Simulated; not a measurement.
# S8Cu2Cs2Sm4, r2SCAN: a self-consistent calculation at fixed positions

Program: an electronic-structure code (development build), plane waves with its own PAW datasets. The cell is a known structure type with other elements put in, at an estimated volume. It was generated, and needn't be a real material.

## Input

Lengths are in Å, energies in eV and positions fractional. Keys for the starting density, mixing and convergence are left out.

```yaml
crystal:
  lattice:
    - [4.013562, 0.0, 0.0]
    - [2.006781, -6.863826, 0.0]
    - [0.0, 0.0, -13.772368]
  atoms:
    - { symbol: S, position: [0.26108, 0.47784, 0.38974] }
    - { symbol: S, position: [0.73892, 0.52216, 0.88974] }
    - { symbol: S, position: [0.73892, 0.52216, 0.61026] }
    - { symbol: S, position: [0.26108, 0.47784, 0.11026] }
    - { symbol: S, position: [0.4256, 0.1488, 0.75] }
    - { symbol: S, position: [0.5744, 0.8512, 0.25] }
    - { symbol: Cu, position: [0.83516, 0.32968, 0.75] }
    - { symbol: Cu, position: [0.16484, 0.67032, 0.25] }
    - { symbol: Cs, position: [0.10719, 0.78562, 0.75] }
    - { symbol: Cs, position: [0.89281, 0.21438, 0.25] }
    - { symbol: S, position: [0.0, 0.0, 0.0] }
    - { symbol: S, position: [0.0, 0.0, 0.5] }
    - { symbol: Sm, position: [0.36588, 0.26824, 0.93847] }
    - { symbol: Sm, position: [0.63412, 0.73176, 0.43847] }
    - { symbol: Sm, position: [0.63412, 0.73176, 0.06153] }
    - { symbol: Sm, position: [0.36588, 0.26824, 0.56153] }
kpoints:
  mp_grid: { grid: [5, 3, 2], shift: [0.5, 0.0, 0.0] }
magnetization:
  spin_polarized: false
scf:
  occupations: { method: fermi_dirac }
  lower_state_search: standard
hamiltonian:
  pseudopotentials: { kind: paw }
  xc: r2scan
basis:
  ecutwfc: 500
```

## Result

- Free energy: -64922.0633 eV per cell, -4057.6290 eV per atom (its zero depends on the PAW datasets)
- Energy extrapolated to zero smearing: -64921.6697 eV per cell
- Valence electrons: 168
- k-points at the start of the run: 16
- Spin: not polarised

Electrons near each atom are the smooth valence density's integral over a sphere (radii in Å: S 1.32, Cu 1.40, Cs 1.40, Sm 1.40). The spheres may overlap, only waves up to 11 Å⁻¹ are summed, and the values aren't ionic charges.

| Atom | Electrons |
|---|---|
| S 1 | 5.48 |
| S 2 | 5.48 |
| S 3 | 5.48 |
| S 4 | 5.48 |
| S 5 | 5.48 |
| S 6 | 5.48 |
| Cu 7 | 18.69 |
| Cu 8 | 18.69 |
| Cs 9 | 6.75 |
| Cs 10 | 6.75 |
| S 11 | 5.39 |
| S 12 | 5.39 |
| Sm 13 | 13.68 |
| Sm 14 | 13.68 |
| Sm 15 | 13.68 |
| Sm 16 | 13.68 |

Long-wave Fourier components of the smooth valence density, as its integral over the cell times exp(-iG·r), in electrons:

| h k l | d, Å | Re | Im |
|---|---|---|---|
| 0 0 2 | 6.886 | -6.67 | 0.00 |
| 0 1 0 | 6.864 | -24.4 | 0.00 |
| 0 1 1 | 6.143 | 44.1 | 0.00 |
| 0 1 -1 | 6.143 | -44.1 | 0.00 |
| 0 1 2 | 4.861 | 10.1 | 0.00 |
| 0 1 -2 | 4.861 | 10.1 | 0.00 |
| 1 0 0 | 3.852 | -4.86 | 0.00 |
| 1 1 0 | 3.852 | -4.86 | 0.00 |
| 0 1 3 | 3.816 | 11.3 | 0.00 |
| 0 1 -3 | 3.816 | -11.3 | 0.00 |
| 1 0 1 | 3.710 | -16.1 | 0.00 |
| 1 0 -1 | 3.710 | 16.1 | 0.00 |
| 1 1 1 | 3.710 | 16.1 | 0.00 |
| 1 1 -1 | 3.710 | -16.1 | 0.00 |

This state isn't known to be the ground state.
